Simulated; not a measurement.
# I4As4, PBE: a self-consistent calculation at fixed positions

Program: an electronic-structure code (development build), plane waves with its own PAW datasets. The cell is a known structure type with other elements put in, then strained and with its atoms displaced. It was generated, and needn't be a real material.

## Input

Lengths are in Å, energies in eV and positions fractional. Keys for the starting density, mixing and convergence are left out.

```yaml
crystal:
  lattice:
    - [-14.083807, 0.102798, 0.143858]
    - [-0.002103, -3.533569, 2.840413]
    - [-0.05383, 3.45124, 2.733864]
  atoms:
    - { symbol: I, position: [0.837327, 0.941295, 0.053333] }
    - { symbol: I, position: [0.164026, 0.060516, 0.951704] }
    - { symbol: I, position: [0.659076, 0.430531, 0.540606] }
    - { symbol: I, position: [0.338318, 0.556674, 0.43407] }
    - { symbol: As, position: [0.954305, 0.189231, 0.409001] }
    - { symbol: As, position: [0.045226, 0.416979, 0.188795] }
    - { symbol: As, position: [0.547672, 0.696647, 0.9189] }
    - { symbol: As, position: [0.453023, 0.917922, 0.701937] }
kpoints:
  mp_grid: { grid: [2, 4, 4], shift: [0.5, 0.5, 0.5] }
magnetization:
  spin_polarized: false
scf:
  occupations: { method: fermi_dirac }
  lower_state_search: "off"
hamiltonian:
  pseudopotentials: { kind: paw }
  xc: pbe
basis:
  ecutwfc: 420
```

## Result

- Free energy: -49470.6076 eV per cell, -6183.8260 eV per atom (its zero depends on the PAW datasets)
- Energy extrapolated to zero smearing: -49470.4754 eV per cell
- Valence electrons: 128
- k-points at the start of the run: 16
- Spin: not polarised

Electrons near each atom are the smooth valence density's integral over a sphere (radii in Å: I 1.40, As 1.40). The spheres may overlap, only waves up to 11 Å⁻¹ are summed, and the values aren't ionic charges.

| Atom | Electrons |
|---|---|
| I 1 | 15.11 |
| I 2 | 15.12 |
| I 3 | 15.13 |
| I 4 | 15.10 |
| As 5 | 14.48 |
| As 6 | 14.51 |
| As 7 | 14.44 |
| As 8 | 14.38 |

Long-wave Fourier components of the smooth valence density, as its integral over the cell times exp(-iG·r), in electrons:

| h k l | d, Å | Re | Im |
|---|---|---|---|
| 1 0 0 | 14.080 | -0.42 | -0.12 |
| 2 0 0 | 7.040 | 18.7 | -0.11 |
| 3 0 0 | 4.694 | 0.56 | 1.17 |
| 0 1 0 | 4.420 | 0.80 | -0.96 |
| 0 0 1 | 4.292 | 1.51 | -2.60 |
| 1 1 0 | 4.226 | 13.1 | -31.8 |
| 1 -1 0 | 4.210 | 12.7 | 32.6 |
| 1 0 1 | 4.135 | 13.3 | -32.9 |
| 1 0 -1 | 4.077 | 13.0 | 31.5 |
| 2 1 0 | 3.755 | -10.7 | 15.3 |
| 2 -1 0 | 3.732 | 9.77 | 14.8 |
| 2 0 1 | 3.706 | 8.32 | -13.5 |
| 2 0 -1 | 3.624 | -7.93 | -14.4 |
| 4 0 0 | 3.520 | -10.2 | -0.29 |

This state isn't known to be the ground state.
